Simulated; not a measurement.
# Ag2Ca3As3, ωPBEh: a self-consistent calculation at fixed positions

Program: an electronic-structure code (development build), plane waves with its own PAW datasets. The cell is a crystal's, with a point defect. It was generated, and needn't be a real material.

## Input

Lengths are in Å, energies in eV and positions fractional. Keys for the starting density, mixing and convergence are left out.

```yaml
crystal:
  lattice:
    - [7.221815, -0.168225, 0.156812]
    - [-3.756595, 6.294683, -0.097569]
    - [0.092947, -0.013116, 4.292109]
  atoms:
    - { symbol: Ag, position: [0.272187, 0.005901, 0.971195] }
    - { symbol: Ag, position: [0.711631, 0.729975, 0.011472] }
    - { symbol: Ca, position: [0.605589, 0.030283, 0.502479] }
    - { symbol: Ca, position: [0.384339, 0.391723, 0.491448] }
    - { symbol: Ca, position: [0.034298, 0.586489, 0.508614] }
    - { symbol: As, position: [0.314949, 0.658464, 0.003438] }
    - { symbol: As, position: [0.689166, 0.334533, 0.058195] }
    - { symbol: As, position: [0.992708, 0.017622, 0.508165] }
kpoints:
  mp_grid: { grid: [2, 2, 3], shift: [0, 0, 0] }
magnetization:
  spin_polarized: false
scf:
  occupations: { method: fermi_dirac }
hamiltonian:
  pseudopotentials: { kind: paw }
  xc: wpbeh
basis:
  ecutwfc: 420
```

## Result

The hybrid ran on the mesh above. Its free energy and density were then corrected to a 3×3×4 mesh, by adding the change that a PBE run showed between the two meshes.

- Free energy: -35214.8203 eV per cell, -4401.8525 eV per atom (its zero depends on the PAW datasets)
- Valence electrons: 113
- k-points at the start of the run: 8
- Spin: not polarised

Electrons near each atom are the smooth valence density's integral over a sphere (radii in Å: Ag 1.40, Ca 1.40, As 1.40). The spheres may overlap, only waves up to 11 Å⁻¹ are summed, and the values aren't ionic charges.

| Atom | Electrons |
|---|---|
| Ag 1 | 18.07 |
| Ag 2 | 18.04 |
| Ca 3 | 8.47 |
| Ca 4 | 8.46 |
| Ca 5 | 8.46 |
| As 6 | 14.18 |
| As 7 | 14.12 |
| As 8 | 13.94 |

Long-wave Fourier components of the smooth valence density, as its integral over the cell times exp(-iG·r), in electrons:

| h k l | d, Å | Re | Im |
|---|---|---|---|
| 1 -1 0 | 6.365 | 5.77 | -10.9 |
| 0 1 0 | 6.205 | 8.68 | 12.0 |
| 1 0 0 | 6.112 | -8.02 | -1.73 |
| 0 0 1 | 4.289 | 20.7 | -2.26 |
| 1 -2 0 | 3.663 | 25.3 | -16.2 |
| 1 -1 1 | 3.626 | -6.22 | -13.0 |
| 2 -1 0 | 3.605 | 6.05 | 6.92 |
| 1 0 1 | 3.569 | -14.4 | 3.10 |
| 0 1 -1 | 3.536 | -3.82 | 11.4 |
| 0 1 1 | 3.521 | -8.76 | 22.3 |
| 1 1 0 | 3.518 | 9.88 | -4.04 |
| 1 -1 -1 | 3.492 | -5.41 | -14.9 |
| 1 0 -1 | 3.456 | -27.5 | -2.06 |
| 2 -2 0 | 3.182 | 17.0 | 8.74 |

This state isn't known to be the ground state.
